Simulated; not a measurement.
# H, r2SCAN: a self-consistent calculation at fixed positions

Program: an electronic-structure code (development build), plane waves with its own PAW datasets. The system is an isolated atom, molecule or cluster in a periodic box.

## Input

Lengths are in Å, energies in eV and positions fractional. Keys for the starting density, mixing and convergence are left out.

```yaml
crystal:
  lattice:
    - [7.730014, 0.0, 0.0]
    - [0.0, 7.730014, 0.0]
    - [0.0, 0.0, 7.730014]
  atoms:
    - { symbol: H, position: [0.5, 0.5, 0.5], spin: 2.0 }
kpoints:
  mp_grid: { grid: [1, 1, 1], shift: [0.0, 0.0, 0.0] }
magnetization:
  spin_polarized: true
scf:
  occupations: { method: fermi_dirac }
hamiltonian:
  pseudopotentials: { kind: paw }
  xc: r2scan
basis:
  ecutwfc: 500
total_charge: -1
```

## Result

- Free energy: -16.8043 eV per cell, -16.8043 eV per atom (its zero depends on the PAW datasets)
- Energy extrapolated to zero smearing: -16.8037 eV per cell
- Valence electrons: 2
- k-points at the start of the run: 1
- Spin: collinear
- Total spin moment of the cell: about 0.0 μB

Electrons near each atom are the smooth valence density's integral over a sphere (radii in Å: H 0.66). The spheres may overlap, only waves up to 11 Å⁻¹ are summed, and the values aren't ionic charges. The spin moments are the program's own, from other spheres that don't overlap.

| Atom | Electrons | Spin moment, μB |
|---|---|---|
| H 1 | 0.52 | 0.11 |

Long-wave Fourier components of the smooth valence density, as its integral over the cell times exp(-iG·r), in electrons:

| h k l | d, Å | Re | Im |
|---|---|---|---|
| 0 0 1 | 7.730 | -1.45 | 0.00 |
| 0 1 0 | 7.730 | -1.45 | 0.00 |
| 1 0 0 | 7.730 | -1.45 | 0.00 |
| 0 1 1 | 5.466 | 1.22 | 0.00 |
| 0 1 -1 | 5.466 | 1.22 | 0.00 |
| 1 0 1 | 5.466 | 1.22 | 0.00 |
| 1 0 -1 | 5.466 | 1.22 | 0.00 |
| 1 1 0 | 5.466 | 1.22 | 0.00 |
| 1 -1 0 | 5.466 | 1.22 | 0.00 |
| 1 1 1 | 4.463 | -1.05 | 0.00 |
| 1 1 -1 | 4.463 | -1.05 | 0.00 |
| 1 -1 1 | 4.463 | -1.05 | 0.00 |
| 1 -1 -1 | 4.463 | -1.05 | 0.00 |
| 0 0 2 | 3.865 | 0.92 | 0.00 |

This state isn't known to be the ground state.
